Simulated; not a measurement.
# I4Te4, PBE: a self-consistent calculation at fixed positions

Program: an electronic-structure code (development build), plane waves with its own PAW datasets. The cell matches entry 1527659 of the Crystallography Open Database, at 1.040 times its volume per atom.

## Input

Lengths are in Å, energies in eV and positions fractional. Keys for the starting density, mixing and convergence are left out.

```yaml
crystal:
  lattice:
    - [0.0, 4.237451, 0.0]
    - [7.793485, -2.118725, 0.0]
    - [-0.293166, 2.118725, -9.568948]
  atoms:
    - { symbol: I, position: [0.65374, 0.12497, 0.81749] }
    - { symbol: I, position: [0.34626, 0.87503, 0.18251] }
    - { symbol: Te, position: [0.92917, 0.69017, 0.83183] }
    - { symbol: Te, position: [0.07083, 0.30983, 0.16817] }
    - { symbol: I, position: [0.11073, 0.77307, 0.55161] }
    - { symbol: I, position: [0.88927, 0.22693, 0.44839] }
    - { symbol: Te, position: [0.30659, 0.42726, 0.81408] }
    - { symbol: Te, position: [0.69341, 0.57274, 0.18592] }
kpoints:
  mp_grid: { grid: [5, 3, 2], shift: [0.0, 0.0, 0.5] }
magnetization:
  spin_polarized: false
scf:
  occupations: { method: fermi_dirac }
  lower_state_search: "off"
hamiltonian:
  pseudopotentials: { kind: paw }
  xc: pbe
basis:
  ecutwfc: 420
```

## Result

- Free energy: -57971.9770 eV per cell, -7246.4971 eV per atom (its zero depends on the PAW datasets)
- Energy extrapolated to zero smearing: -57971.9737 eV per cell
- Valence electrons: 132
- k-points at the start of the run: 15
- Spin: not polarised

Electrons near each atom are the smooth valence density's integral over a sphere (radii in Å: I 1.40, Te 1.40). The spheres may overlap, only waves up to 11 Å⁻¹ are summed, and the values aren't ionic charges.

| Atom | Electrons |
|---|---|
| I 1 | 15.02 |
| I 2 | 15.02 |
| Te 3 | 13.94 |
| Te 4 | 13.94 |
| I 5 | 15.02 |
| I 6 | 15.02 |
| Te 7 | 13.91 |
| Te 8 | 13.91 |

Long-wave Fourier components of the smooth valence density, as its integral over the cell times exp(-iG·r), in electrons:

| h k l | d, Å | Re | Im |
|---|---|---|---|
| 0 0 1 | 9.569 | 9.18 | 0.00 |
| 0 1 0 | 7.790 | -10.2 | 0.00 |
| 0 1 -1 | 6.134 | -8.72 | 0.00 |
| 0 1 1 | 5.953 | -11.2 | 0.00 |
| 0 0 2 | 4.785 | -26.3 | 0.00 |
| 0 1 -2 | 4.134 | -7.51 | 0.00 |
| 0 1 2 | 4.022 | 26.9 | 0.00 |
| 1 0 0 | 4.005 | 17.5 | 0.00 |
| 1 -1 1 | 4.005 | 17.5 | 0.00 |
| 1 0 1 | 3.992 | -19.0 | 0.00 |
| 1 -1 0 | 3.992 | -19.0 | 0.00 |
| 0 2 0 | 3.895 | -25.7 | 0.00 |
| 0 2 -1 | 3.647 | 2.32 | 0.00 |
| 0 2 1 | 3.570 | 34.4 | 0.00 |

This state isn't known to be the ground state.
